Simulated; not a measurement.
# Li3BrF, PBE: a self-consistent calculation at fixed positions

Program: an electronic-structure code (development build), plane waves with its own PAW datasets. The cell is a known structure type with other elements put in, at an estimated volume. It was generated, and needn't be a real material.

## Input

Lengths are in Å, energies in eV and positions fractional. Keys for the starting density, mixing and convergence are left out.

```yaml
crystal:
  lattice:
    - [4.083475, 0.0, 0.0]
    - [0.0, 4.083475, 0.0]
    - [0.0, 0.0, 4.083475]
  atoms:
    - { symbol: Li, position: [0.5, 0.0, 0.0] }
    - { symbol: Li, position: [0.0, 0.5, 0.0] }
    - { symbol: Li, position: [0.0, 0.0, 0.5] }
    - { symbol: Br, position: [0.5, 0.5, 0.5] }
    - { symbol: F, position: [0.0, 0.0, 0.0] }
kpoints:
  mp_grid: { grid: [5, 5, 5], shift: [0.5, 0.5, 0.5] }
magnetization:
  spin_polarized: false
scf:
  occupations: { method: methfessel_paxton, width: 0.0109 }
  lower_state_search: "off"
hamiltonian:
  pseudopotentials: { kind: paw }
  xc: pbe
basis:
  ecutwfc: 420
```

## Result

- Free energy: -4209.7624 eV per cell, -841.9525 eV per atom (its zero depends on the PAW datasets)
- Energy extrapolated to zero smearing: -4209.7625 eV per cell
- Valence electrons: 23
- k-points at the start of the run: 10
- Spin: not polarised

Electrons near each atom are the smooth valence density's integral over a sphere (radii in Å: Li 1.40, Br 1.40, F 0.96). The spheres may overlap, only waves up to 11 Å⁻¹ are summed, and the values aren't ionic charges.

| Atom | Electrons |
|---|---|
| Li 1 | 2.89 |
| Li 2 | 2.89 |
| Li 3 | 2.89 |
| Br 4 | 6.10 |
| F 5 | 6.72 |

Long-wave Fourier components of the smooth valence density, as its integral over the cell times exp(-iG·r), in electrons:

| h k l | d, Å | Re | Im |
|---|---|---|---|
| 0 0 1 | 4.083 | 3.94 | 0.00 |
| 0 1 0 | 4.083 | 3.94 | 0.00 |
| 1 0 0 | 4.083 | 3.94 | 0.00 |
| 0 1 1 | 2.888 | 6.20 | 0.00 |
| 0 1 -1 | 2.888 | 6.20 | 0.00 |
| 1 0 1 | 2.888 | 6.20 | 0.00 |
| 1 0 -1 | 2.888 | 6.20 | 0.00 |
| 1 1 0 | 2.888 | 6.20 | 0.00 |
| 1 -1 0 | 2.888 | 6.20 | 0.00 |
| 1 1 1 | 2.358 | -1.70 | 0.00 |
| 1 1 -1 | 2.358 | -1.70 | 0.00 |
| 1 -1 1 | 2.358 | -1.70 | 0.00 |
| 1 -1 -1 | 2.358 | -1.70 | 0.00 |
| 0 0 2 | 2.042 | 9.49 | 0.00 |

This state isn't known to be the ground state.
